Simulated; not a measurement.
# Bi4In4, r2SCAN: a self-consistent calculation at fixed positions

Program: an electronic-structure code (development build), plane waves with its own PAW datasets. The cell is disordered. It was generated, and needn't be a real material.

## Input

Lengths are in Å, energies in eV and positions fractional. Keys for the starting density, mixing and convergence are left out.

```yaml
crystal:
  lattice:
    - [5.7019, -1.394174, 0.11481]
    - [-0.424378, 6.801271, 0.479371]
    - [0.400655, 0.02675, 6.905685]
  atoms:
    - { symbol: Bi, position: [0.086672, 0.358245, 0.451031] }
    - { symbol: Bi, position: [0.777188, 0.954043, 0.739871] }
    - { symbol: Bi, position: [0.994398, 0.892136, 0.15729] }
    - { symbol: Bi, position: [0.954199, 0.345149, 0.999167] }
    - { symbol: In, position: [0.500215, 0.097765, 0.361084] }
    - { symbol: In, position: [0.428111, 0.689283, 0.112393] }
    - { symbol: In, position: [0.65042, 0.556467, 0.493388] }
    - { symbol: In, position: [0.21169, 0.753077, 0.703915] }
kpoints:
  mp_grid: { grid: [3, 3, 3], shift: [0.0, 0.5, 0.0] }
magnetization:
  spin_polarized: false
scf:
  occupations: { method: fermi_dirac }
  lower_state_search: "off"
hamiltonian:
  pseudopotentials: { kind: paw }
  xc: r2scan
basis:
  ecutwfc: 500
```

## Result

- Free energy: -72090.3955 eV per cell, -9011.2994 eV per atom (its zero depends on the PAW datasets)
- Energy extrapolated to zero smearing: -72090.3335 eV per cell
- Valence electrons: 112
- k-points at the start of the run: 14
- Spin: not polarised

Electrons near each atom are the smooth valence density's integral over a sphere (radii in Å: Bi 1.40, In 1.40). The spheres may overlap, only waves up to 11 Å⁻¹ are summed, and the values aren't ionic charges.

| Atom | Electrons |
|---|---|
| Bi 1 | 12.79 |
| Bi 2 | 12.80 |
| Bi 3 | 12.78 |
| Bi 4 | 12.76 |
| In 5 | 11.33 |
| In 6 | 11.37 |
| In 7 | 11.35 |
| In 8 | 11.35 |

Long-wave Fourier components of the smooth valence density, as its integral over the cell times exp(-iG·r), in electrons:

| h k l | d, Å | Re | Im |
|---|---|---|---|
| 0 0 1 | 6.865 | -6.39 | -7.47 |
| 0 1 0 | 6.496 | 1.64 | 10.3 |
| 1 0 0 | 5.581 | 11.9 | 3.10 |
| 1 -1 0 | 5.055 | -6.76 | 18.2 |
| 0 1 1 | 4.965 | -2.08 | 9.65 |
| 1 0 1 | 4.560 | 6.77 | 5.28 |
| 0 1 -1 | 4.505 | 13.3 | 4.80 |
| 1 0 -1 | 4.132 | 16.6 | -6.16 |
| 1 -1 1 | 4.101 | -10.5 | 4.69 |
| 1 -1 -1 | 4.041 | 4.06 | 13.9 |
| 1 1 0 | 3.714 | 4.50 | -4.00 |
| 1 1 1 | 3.448 | 6.71 | 1.92 |
| 0 0 2 | 3.433 | 5.12 | -8.06 |
| 1 -2 0 | 3.269 | -3.75 | -17.3 |

This state isn't known to be the ground state.
